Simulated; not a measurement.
# VK3O8C, PBE: a self-consistent calculation at fixed positions

Program: an electronic-structure code (development build), plane waves with its own PAW datasets. The cell is disordered. It was generated, and needn't be a real material.

## Input

Lengths are in Å, energies in eV and positions fractional. Keys for the starting density, mixing and convergence are left out.

```yaml
crystal:
  lattice:
    - [6.421646, 1.571751, -0.645444]
    - [1.293053, 5.828135, -0.29956]
    - [-0.738246, -0.583364, 6.184361]
  atoms:
    - { symbol: V, position: [0.223015, 0.464473, 0.276902] }
    - { symbol: K, position: [0.769812, 0.10628, 0.425175] }
    - { symbol: K, position: [0.21583, 0.961425, 0.9852] }
    - { symbol: K, position: [0.7428, 0.82622, 0.871906] }
    - { symbol: O, position: [0.991432, 0.627389, 0.550155] }
    - { symbol: O, position: [0.628977, 0.593052, 0.132805] }
    - { symbol: O, position: [0.466176, 0.602377, 0.592301] }
    - { symbol: O, position: [0.486528, 0.325838, 0.027247] }
    - { symbol: O, position: [0.188061, 0.48707, 0.890013] }
    - { symbol: O, position: [0.828909, 0.345855, 0.816929] }
    - { symbol: O, position: [0.78961, 0.263372, 0.059838] }
    - { symbol: O, position: [0.668252, 0.614537, 0.434174] }
    - { symbol: C, position: [0.238902, 0.874474, 0.421425] }
kpoints:
  mp_grid: { grid: [3, 4, 3], shift: [0.0, 0.0, 0.5] }
magnetization:
  spin_polarized: false
scf:
  occupations: { method: fermi_dirac }
  lower_state_search: "off"
hamiltonian:
  pseudopotentials: { kind: paw }
  xc: pbe
basis:
  ecutwfc: 420
```

## Result

- Free energy: -12288.7098 eV per cell, -945.2854 eV per atom (its zero depends on the PAW datasets)
- Energy extrapolated to zero smearing: -12288.5115 eV per cell
- Valence electrons: 92
- k-points at the start of the run: 19
- Spin: not polarised

Electrons near each atom are the smooth valence density's integral over a sphere (radii in Å: V 1.40, K 1.40, O 0.95, C 1.06). The spheres may overlap, only waves up to 11 Å⁻¹ are summed, and the values aren't ionic charges.

| Atom | Electrons |
|---|---|
| V 1 | 11.47 |
| K 2 | 7.88 |
| K 3 | 7.87 |
| K 4 | 7.88 |
| O 5 | 5.31 |
| O 6 | 5.28 |
| O 7 | 5.31 |
| O 8 | 5.34 |
| O 9 | 5.30 |
| O 10 | 5.31 |
| O 11 | 5.32 |
| O 12 | 5.22 |
| C 13 | 3.08 |

Long-wave Fourier components of the smooth valence density, as its integral over the cell times exp(-iG·r), in electrons:

| h k l | d, Å | Re | Im |
|---|---|---|---|
| 0 0 1 | 6.069 | 6.93 | -5.67 |
| 1 0 0 | 5.853 | -1.38 | 5.64 |
| 0 1 0 | 5.340 | -20.8 | 2.25 |
| 1 1 0 | 5.187 | 8.06 | 3.57 |
| 1 0 -1 | 4.650 | 4.52 | -6.34 |
| 1 1 -1 | 4.482 | -4.68 | 0.42 |
| 0 1 -1 | 4.160 | 8.07 | -15.7 |
| 1 0 1 | 3.880 | -8.49 | 2.23 |
| 0 1 1 | 3.873 | -1.64 | -6.09 |
| 1 1 1 | 3.561 | 4.62 | -6.25 |
| 1 -1 0 | 3.308 | 1.25 | 7.12 |
| 2 1 0 | 3.200 | 3.95 | 10.0 |
| 2 1 -1 | 3.160 | -2.14 | -1.56 |
| 0 0 2 | 3.034 | 14.1 | 10.3 |

This state isn't known to be the ground state.
